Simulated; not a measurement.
# Cs2Rh2P2S10, a composed functional: a self-consistent calculation at fixed positions

Program: an electronic-structure code (development build), plane waves with its own PAW datasets. The cell is a known structure type with other elements put in, then strained and with its atoms displaced. It was generated, and needn't be a real material.

## Input

Lengths are in Å, energies in eV and positions fractional. Keys for the starting density, mixing and convergence are left out.

```yaml
crystal:
  lattice:
    - [6.361506, 0.084406, -0.003834]
    - [-0.146325, 7.113265, 0.115536]
    - [-1.262211, -2.467301, 8.818138]
  atoms:
    - { symbol: Cs, position: [0.274937, 0.321297, 0.547544] }
    - { symbol: Cs, position: [0.729276, 0.674939, 0.456557] }
    - { symbol: Rh, position: [0.506653, 0.272435, 0.998113] }
    - { symbol: Rh, position: [0.500767, 0.721478, 0.000533] }
    - { symbol: P, position: [0.725072, 0.10486, 0.273401] }
    - { symbol: P, position: [0.270877, 0.897868, 0.731342] }
    - { symbol: S, position: [0.400785, 0.060418, 0.177042] }
    - { symbol: S, position: [0.605375, 0.933325, 0.824757] }
    - { symbol: S, position: [0.330413, 0.540188, 0.133112] }
    - { symbol: S, position: [0.674896, 0.459359, 0.86446] }
    - { symbol: S, position: [0.84187, 0.311997, 0.175638] }
    - { symbol: S, position: [0.149745, 0.691112, 0.827293] }
    - { symbol: S, position: [0.159571, 0.170868, 0.829296] }
    - { symbol: S, position: [0.84487, 0.832422, 0.170128] }
    - { symbol: S, position: [0.770122, 0.187566, 0.502972] }
    - { symbol: S, position: [0.226024, 0.81363, 0.497974] }
kpoints:
  mp_grid: { grid: [3, 3, 2], shift: [0.0, 0.5, 0.0] }
magnetization:
  spin_polarized: false
scf:
  occupations: { method: fermi_dirac }
  lower_state_search: "off"
hamiltonian:
  pseudopotentials: { kind: paw }
  xc: { exchange: { rpbe: 0.2, slater: 0.8 }, correlation: lda }
total_charge: 1
basis:
  ecutwfc: 420
```

## Result

- Free energy: -34019.6093 eV per cell, -2126.2256 eV per atom (its zero depends on the PAW datasets)
- Energy extrapolated to zero smearing: -34019.4112 eV per cell
- Valence electrons: 121
- k-points at the start of the run: 10
- Spin: not polarised

Electrons near each atom are the smooth valence density's integral over a sphere (radii in Å: Cs 1.40, Rh 1.40, P 1.39, S 1.32). The spheres may overlap, only waves up to 11 Å⁻¹ are summed, and the values aren't ionic charges.

| Atom | Electrons |
|---|---|
| Cs 1 | 6.70 |
| Cs 2 | 6.69 |
| Rh 3 | 16.11 |
| Rh 4 | 16.13 |
| P 5 | 5.34 |
| P 6 | 5.27 |
| S 7 | 5.25 |
| S 8 | 5.21 |
| S 9 | 5.13 |
| S 10 | 5.13 |
| S 11 | 5.31 |
| S 12 | 5.29 |
| S 13 | 5.28 |
| S 14 | 5.24 |
| S 15 | 5.36 |
| S 16 | 5.32 |

Long-wave Fourier components of the smooth valence density, as its integral over the cell times exp(-iG·r), in electrons:

| h k l | d, Å | Re | Im |
|---|---|---|---|
| 0 0 1 | 8.856 | 27.2 | 0.37 |
| 0 1 0 | 6.886 | -0.10 | -0.09 |
| 1 0 0 | 6.293 | -33.2 | 1.02 |
| 0 1 -1 | 6.253 | -2.43 | 0.30 |
| 1 0 -1 | 5.528 | -42.8 | 0.41 |
| 0 1 1 | 4.873 | -7.65 | 0.07 |
| 1 0 1 | 4.807 | -16.7 | 0.70 |
| 1 -1 0 | 4.751 | 0.51 | -0.85 |
| 1 1 -1 | 4.584 | -1.09 | 0.31 |
| 1 1 0 | 4.546 | 5.46 | 0.15 |
| 0 0 2 | 4.428 | 23.5 | 0.23 |
| 1 -1 1 | 4.300 | 5.63 | 0.58 |
| 0 1 -2 | 4.242 | -8.40 | 0.02 |
| 1 -1 -1 | 4.081 | -1.78 | -0.34 |

This state isn't known to be the ground state.
